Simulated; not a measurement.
# O6Ga3, r2SCAN: a self-consistent calculation at fixed positions

Program: an electronic-structure code (development build), plane waves with its own PAW datasets. The system is an isolated atom, molecule or cluster in a periodic box.

## Input

Lengths are in Å, energies in eV and positions fractional. Keys for the starting density, mixing and convergence are left out.

```yaml
crystal:
  lattice:
    - [14.924785, 0.0, 0.0]
    - [0.0, 15.740754, 0.0]
    - [0.0, 0.0, 15.220413]
  atoms:
    - { symbol: O, position: [0.422293148, 0.574193774, 0.38465673] }
    - { symbol: O, position: [0.532595707, 0.62805882, 0.519843601] }
    - { symbol: O, position: [0.392275974, 0.554300211, 0.563536531] }
    - { symbol: O, position: [0.581837282, 0.486210861, 0.399081144] }
    - { symbol: Ga, position: [0.489157359, 0.522015578, 0.464980362] }
    - { symbol: O, position: [0.57399383, 0.474568622, 0.565972241] }
    - { symbol: Ga, position: [0.607724026, 0.579103592, 0.61534327] }
    - { symbol: O, position: [0.423426579, 0.42161263, 0.484235189] }
    - { symbol: Ga, position: [0.504992451, 0.37194118, 0.575698453] }
kpoints:
  mp_grid: { grid: [1, 1, 1], shift: [0.0, 0.0, 0.0] }
magnetization:
  spin_polarized: true
scf:
  occupations: { method: fermi_dirac }
hamiltonian:
  pseudopotentials: { kind: paw }
  xc: r2scan
basis:
  ecutwfc: 500
```

## Result

- Free energy: -14764.6934 eV per cell, -1640.5215 eV per atom (its zero depends on the PAW datasets)
- Energy extrapolated to zero smearing: -14764.6530 eV per cell
- Valence electrons: 75
- k-points at the start of the run: 1
- Spin: collinear
- Total spin moment of the cell: about 7.0 μB

Electrons near each atom are the smooth valence density's integral over a sphere (radii in Å: O 0.95, Ga 1.40). The spheres may overlap, only waves up to 11 Å⁻¹ are summed, and the values aren't ionic charges. The spin moments are the program's own, from other spheres that don't overlap.

| Atom | Electrons | Spin moment, μB |
|---|---|---|
| O 1 | 5.36 | 1.01 |
| O 2 | 5.46 | 0.75 |
| O 3 | 5.17 | 1.52 |
| O 4 | 5.39 | 0.94 |
| Ga 5 | 13.56 | 0.00 |
| O 6 | 5.68 | 0.27 |
| Ga 7 | 12.02 | 0.08 |
| O 8 | 5.50 | 0.66 |
| Ga 9 | 11.93 | 0.09 |

Long-wave Fourier components of the smooth valence density, as its integral over the cell times exp(-iG·r), in electrons:

| h k l | d, Å | Re | Im |
|---|---|---|---|
| 0 1 0 | 15.741 | -64.7 | 3.45 |
| 0 0 1 | 15.220 | -65.2 | 8.44 |
| 1 0 0 | 14.925 | -66.7 | 4.83 |
| 0 1 1 | 10.942 | 57.1 | -7.97 |
| 0 1 -1 | 10.942 | 55.5 | 3.56 |
| 1 1 0 | 10.830 | 55.1 | -5.96 |
| 1 -1 0 | 10.830 | 59.5 | -2.39 |
| 1 0 1 | 10.656 | 52.8 | -9.74 |
| 1 0 -1 | 10.656 | 64.0 | 3.77 |
| 1 1 1 | 8.824 | -45.3 | 5.27 |
| 1 1 -1 | 8.824 | -51.3 | 1.77 |
| 1 -1 1 | 8.824 | -45.7 | 8.44 |
| 1 -1 -1 | 8.824 | -58.2 | -5.38 |
| 0 2 0 | 7.870 | 39.8 | -7.69 |

This state isn't known to be the ground state.
